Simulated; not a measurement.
# Co5Dy, a composed functional: a self-consistent calculation at fixed positions

Program: an electronic-structure code (development build), plane waves with its own PAW datasets. The cell matches entry 1540135 of the Crystallography Open Database, at 1.039 times its volume per atom.

## Input

Lengths are in Å, energies in eV and positions fractional. Keys for the starting density, mixing and convergence are left out.

```yaml
crystal:
  lattice:
    - [4.9797092, 0.0, 0.0]
    - [-2.4898546, 4.31255377, 0.0]
    - [0.0, 0.0, 4.04170865]
  atoms:
    - { symbol: Co, position: [0.5, 0.0, 0.5] }
    - { symbol: Co, position: [0.5, 0.5, 0.5] }
    - { symbol: Co, position: [0.0, 0.5, 0.5] }
    - { symbol: Dy, position: [0.0, 0.0, 0.0] }
    - { symbol: Co, position: [0.3333, 0.6667, 0.0] }
    - { symbol: Co, position: [0.6666, 0.3333, 0.0] }
kpoints:
  mp_grid: { grid: [4, 4, 5], shift: [0.0, 0.0, 0.0] }
magnetization:
  spin_polarized: false
scf:
  occupations: { method: fermi_dirac, width: 0.0887 }
hamiltonian:
  pseudopotentials: { kind: paw }
  xc: { exchange: { rpw86: 0.42, b88: 0.58 }, correlation: lda }
basis:
  ecutwfc: 420
```

## Result

- Free energy: -36577.3900 eV per cell, -6096.2317 eV per atom (its zero depends on the PAW datasets)
- Energy extrapolated to zero smearing: -36577.0271 eV per cell
- Valence electrons: 105
- k-points at the start of the run: 21
- Spin: not polarised

Electrons near each atom are the smooth valence density's integral over a sphere (radii in Å: Co 1.39, Dy 1.40). The spheres may overlap, only waves up to 11 Å⁻¹ are summed, and the values aren't ionic charges.

| Atom | Electrons |
|---|---|
| Co 1 | 16.90 |
| Co 2 | 16.91 |
| Co 3 | 16.91 |
| Dy 4 | 17.95 |
| Co 5 | 16.78 |
| Co 6 | 16.78 |

Long-wave Fourier components of the smooth valence density, as its integral over the cell times exp(-iG·r), in electrons:

| h k l | d, Å | Re | Im |
|---|---|---|---|
| 1 0 0 | 4.313 | -13.6 | 0.00 |
| 1 -1 0 | 4.313 | -13.6 | 0.00 |
| 0 1 0 | 4.313 | -13.6 | 0.00 |
| 0 0 1 | 4.042 | 0.88 | 0.00 |
| 1 0 1 | 2.949 | 12.5 | 0.00 |
| 1 0 -1 | 2.949 | 12.5 | 0.00 |
| 1 -1 1 | 2.949 | 12.5 | 0.00 |
| 1 -1 -1 | 2.949 | 12.5 | 0.00 |
| 0 1 1 | 2.949 | 12.5 | 0.00 |
| 0 1 -1 | 2.949 | 12.5 | 0.00 |
| 2 -1 0 | 2.490 | 22.1 | 0.01 |
| 1 1 0 | 2.490 | 22.1 | 0.01 |
| 1 -2 0 | 2.490 | 22.1 | 0.01 |
| 2 0 0 | 2.156 | 29.8 | -0.01 |

A later search on this cell and these settings reached a state 8.4 meV per atom lower, so the state above isn't the ground state.
